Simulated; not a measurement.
# CdMgC2O5Au, a composed functional: a self-consistent calculation at fixed positions

Program: an electronic-structure code (development build), plane waves with its own PAW datasets. The cell is a crystal's, with a point defect. It was generated, and needn't be a real material.

## Input

Lengths are in Å, energies in eV and positions fractional. Keys for the starting density, mixing and convergence are left out.

```yaml
crystal:
  lattice:
    - [2.540003, 4.316798, -0.006343]
    - [-2.572587, 4.33561, -0.055804]
    - [0.064844, -2.923297, 5.478609]
  atoms:
    - { symbol: Cd, position: [0.011327, 0.002416, 0.007853] }
    - { symbol: Mg, position: [0.454474, 0.529525, 0.48702] }
    - { symbol: C, position: [0.209668, 0.285785, 0.759388] }
    - { symbol: C, position: [0.730496, 0.771222, 0.257091] }
    - { symbol: O, position: [0.806784, 0.773986, 0.882907] }
    - { symbol: O, position: [0.371335, 0.745099, 0.860339] }
    - { symbol: Au, position: [0.736204, 0.353364, 0.816809] }
    - { symbol: O, position: [0.224562, 0.232204, 0.196725] }
    - { symbol: O, position: [0.707208, 0.250633, 0.172662] }
    - { symbol: O, position: [0.226683, 0.691575, 0.153262] }
kpoints:
  mp_grid: { grid: [3, 3, 2], shift: [0, 0, 0] }
magnetization:
  spin_polarized: false
scf:
  occupations: { method: fermi_dirac }
hamiltonian:
  pseudopotentials: { kind: paw }
  xc: { preset: r2scan0, exx: 0.164 }
total_charge: 2
basis:
  ecutwfc: 500
```

## Result

The hybrid ran on the mesh above. Its free energy and density were then corrected to a 4×4×4 mesh, by adding the change that an r2SCAN run showed between the two meshes.

- Free energy: -26677.6857 eV per cell, -2667.7686 eV per atom (its zero depends on the PAW datasets)
- Valence electrons: 85
- k-points at the start of the run: 10
- Spin: not polarised

Electrons near each atom are the smooth valence density's integral over a sphere (radii in Å: Cd 1.40, Mg 1.40, C 1.06, O 0.95, Au 1.40). The spheres may overlap, only waves up to 11 Å⁻¹ are summed, and the values aren't ionic charges.

| Atom | Electrons |
|---|---|
| Cd 1 | 21.93 |
| Mg 2 | 9.09 |
| C 3 | 2.69 |
| C 4 | 2.56 |
| O 5 | 5.76 |
| O 6 | 5.61 |
| Au 7 | 18.32 |
| O 8 | 5.67 |
| O 9 | 5.50 |
| O 10 | 5.52 |

Long-wave Fourier components of the smooth valence density, as its integral over the cell times exp(-iG·r), in electrons:

| h k l | d, Å | Re | Im |
|---|---|---|---|
| 0 0 1 | 5.457 | 30.4 | 6.45 |
| 1 0 0 | 4.248 | 5.64 | 6.99 |
| 0 1 0 | 4.237 | -1.71 | -5.81 |
| 1 1 -1 | 4.197 | 5.00 | -10.4 |
| 0 1 -1 | 3.925 | 16.4 | 6.48 |
| 1 0 -1 | 3.852 | 34.1 | 7.40 |
| 1 1 0 | 3.802 | 33.1 | -6.38 |
| 1 0 1 | 3.007 | 7.34 | 2.87 |
| 1 1 -2 | 2.994 | 8.41 | 2.31 |
| 0 1 1 | 2.966 | 18.1 | -6.43 |
| 0 0 2 | 2.728 | 0.91 | 6.55 |
| 0 1 -2 | 2.661 | 14.4 | 15.5 |
| 1 0 -2 | 2.612 | 17.5 | -2.23 |
| 1 1 1 | 2.593 | 17.7 | 1.24 |

This state isn't known to be the ground state.
